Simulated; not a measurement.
# Zr4Te4, PBE: a self-consistent calculation at fixed positions

Program: an electronic-structure code (development build), plane waves with its own PAW datasets. The cell is strained, with displaced atoms. It was generated, and needn't be a real material.

## Input

Lengths are in Å, energies in eV and positions fractional. Keys for the starting density, mixing and convergence are left out.

```yaml
crystal:
  lattice:
    - [5.656259, 3.270131, 0.00413]
    - [-3.778299, 6.553182, 0.000847]
    - [0.001902, 0.0016, 3.876504]
  atoms:
    - { symbol: Zr, position: [0.02366, 0.998399, 0.04935] }
    - { symbol: Zr, position: [0.014949, 0.492267, 0.003229] }
    - { symbol: Zr, position: [0.469087, 0.744718, 0.008834] }
    - { symbol: Zr, position: [0.495066, 0.254525, 0.962479] }
    - { symbol: Te, position: [0.134689, 0.276855, 0.518556] }
    - { symbol: Te, position: [0.159058, 0.76319, 0.487534] }
    - { symbol: Te, position: [0.66236, 0.00963, 0.4669] }
    - { symbol: Te, position: [0.688212, 0.516307, 0.512491] }
kpoints:
  mp_grid: { grid: [3, 3, 5], shift: [0.0, 0.0, 0.0] }
magnetization:
  spin_polarized: false
scf:
  occupations: { method: fermi_dirac }
  lower_state_search: "off"
hamiltonian:
  pseudopotentials: { kind: paw }
  xc: pbe
basis:
  ecutwfc: 420
```

## Result

- Free energy: -44660.7632 eV per cell, -5582.5954 eV per atom (its zero depends on the PAW datasets)
- Energy extrapolated to zero smearing: -44660.7292 eV per cell
- Valence electrons: 112
- k-points at the start of the run: 23
- Spin: not polarised

Electrons near each atom are the smooth valence density's integral over a sphere (radii in Å: Zr 1.40, Te 1.40). The spheres may overlap, only waves up to 11 Å⁻¹ are summed, and the values aren't ionic charges.

| Atom | Electrons |
|---|---|
| Zr 1 | 10.11 |
| Zr 2 | 10.23 |
| Zr 3 | 10.04 |
| Zr 4 | 9.96 |
| Te 5 | 14.43 |
| Te 6 | 14.44 |
| Te 7 | 14.27 |
| Te 8 | 14.30 |

Long-wave Fourier components of the smooth valence density, as the integral over the cell of the density times exp(-iG·r), in electrons:

| h k l | d, Å | Re | Im |
|---|---|---|---|
| 0 1 0 | 7.564 | -1.83 | 0.35 |
| 1 0 0 | 6.534 | 4.26 | -2.09 |
| 1 1 0 | 4.947 | -0.08 | -2.34 |
| 1 -1 0 | 4.942 | -4.41 | 1.16 |
| 0 0 1 | 3.877 | -15.0 | -2.20 |
| 0 2 0 | 3.782 | 0.55 | 2.77 |
| 0 1 1 | 3.450 | 4.12 | -6.00 |
| 0 1 -1 | 3.450 | -3.60 | 4.64 |
| 1 0 1 | 3.336 | -2.24 | -7.10 |
| 1 0 -1 | 3.332 | -4.10 | -2.67 |
| 1 2 0 | 3.275 | 11.8 | 38.2 |
| 1 -2 0 | 3.272 | -2.05 | 27.5 |
| 2 0 0 | 3.267 | 7.72 | -35.2 |
| 1 1 1 | 3.053 | 3.76 | -1.44 |

This state isn't known to be the ground state.
